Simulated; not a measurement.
# Ag3Ca3As3, PBE: a self-consistent calculation at fixed positions

Program: an electronic-structure code (development build), plane waves with its own PAW datasets. The cell is strained, with displaced atoms. It was generated, and needn't be a real material.

## Input

Lengths are in Å, energies in eV and positions fractional. Keys for the starting density, mixing and convergence are left out.

```yaml
crystal:
  lattice:
    - [7.246179, 0.291829, -0.185451]
    - [-3.370358, 6.05313, 0.138088]
    - [-0.109921, 0.031047, 4.155009]
  atoms:
    - { symbol: Ag, position: [0.243191, 0.976003, 0.026858] }
    - { symbol: Ag, position: [0.751676, 0.767695, 0.015028] }
    - { symbol: Ag, position: [0.024038, 0.257297, 0.004651] }
    - { symbol: Ca, position: [0.610951, 0.025028, 0.521351] }
    - { symbol: Ca, position: [0.407021, 0.428633, 0.516021] }
    - { symbol: Ca, position: [0.016593, 0.592418, 0.520059] }
    - { symbol: As, position: [0.336009, 0.679403, 0.958119] }
    - { symbol: As, position: [0.640011, 0.300249, 0.987904] }
    - { symbol: As, position: [0.977915, 0.981278, 0.50693] }
kpoints:
  mp_grid: { grid: [3, 3, 4], shift: [0.0, 0.0, 0.5] }
magnetization:
  spin_polarized: false
scf:
  occupations: { method: fermi_dirac }
  lower_state_search: "off"
hamiltonian:
  pseudopotentials: { kind: paw }
  xc: pbe
basis:
  ecutwfc: 420
```

## Result

- Free energy: -42796.6355 eV per cell, -4755.1817 eV per atom (its zero depends on the PAW datasets)
- Energy extrapolated to zero smearing: -42796.6343 eV per cell
- Valence electrons: 132
- k-points at the start of the run: 18
- Spin: not polarised

Electrons near each atom are the smooth valence density's integral over a sphere (radii in Å: Ag 1.40, Ca 1.40, As 1.40). The spheres may overlap, only waves up to 11 Å⁻¹ are summed, and the values aren't ionic charges.

| Atom | Electrons |
|---|---|
| Ag 1 | 18.15 |
| Ag 2 | 18.11 |
| Ag 3 | 18.10 |
| Ca 4 | 8.62 |
| Ca 5 | 8.51 |
| Ca 6 | 8.54 |
| As 7 | 14.28 |
| As 8 | 14.14 |
| As 9 | 14.19 |

Long-wave Fourier components of the smooth valence density, as the integral over the cell of the density times exp(-iG·r), in electrons:

| h k l | d, Å | Re | Im |
|---|---|---|---|
| 1 0 0 | 6.469 | 10.5 | -1.96 |
| 0 1 0 | 6.183 | 15.1 | 3.05 |
| 1 -1 0 | 6.025 | 9.31 | 3.40 |
| 0 0 1 | 4.150 | 35.8 | 2.71 |
| 1 1 0 | 3.712 | 12.8 | -5.62 |
| 2 -1 0 | 3.610 | 13.1 | 19.8 |
| 1 0 -1 | 3.555 | -5.83 | -1.60 |
| 1 -1 -1 | 3.506 | -0.72 | 3.22 |
| 0 1 1 | 3.475 | -0.53 | -3.83 |
| 1 -2 0 | 3.460 | 9.38 | -18.6 |
| 1 0 1 | 3.434 | -4.58 | -6.42 |
| 0 1 -1 | 3.418 | 0.73 | 3.87 |
| 1 -1 1 | 3.337 | -7.86 | -3.63 |
| 2 0 0 | 3.235 | -1.53 | -4.69 |

This state isn't known to be the ground state.
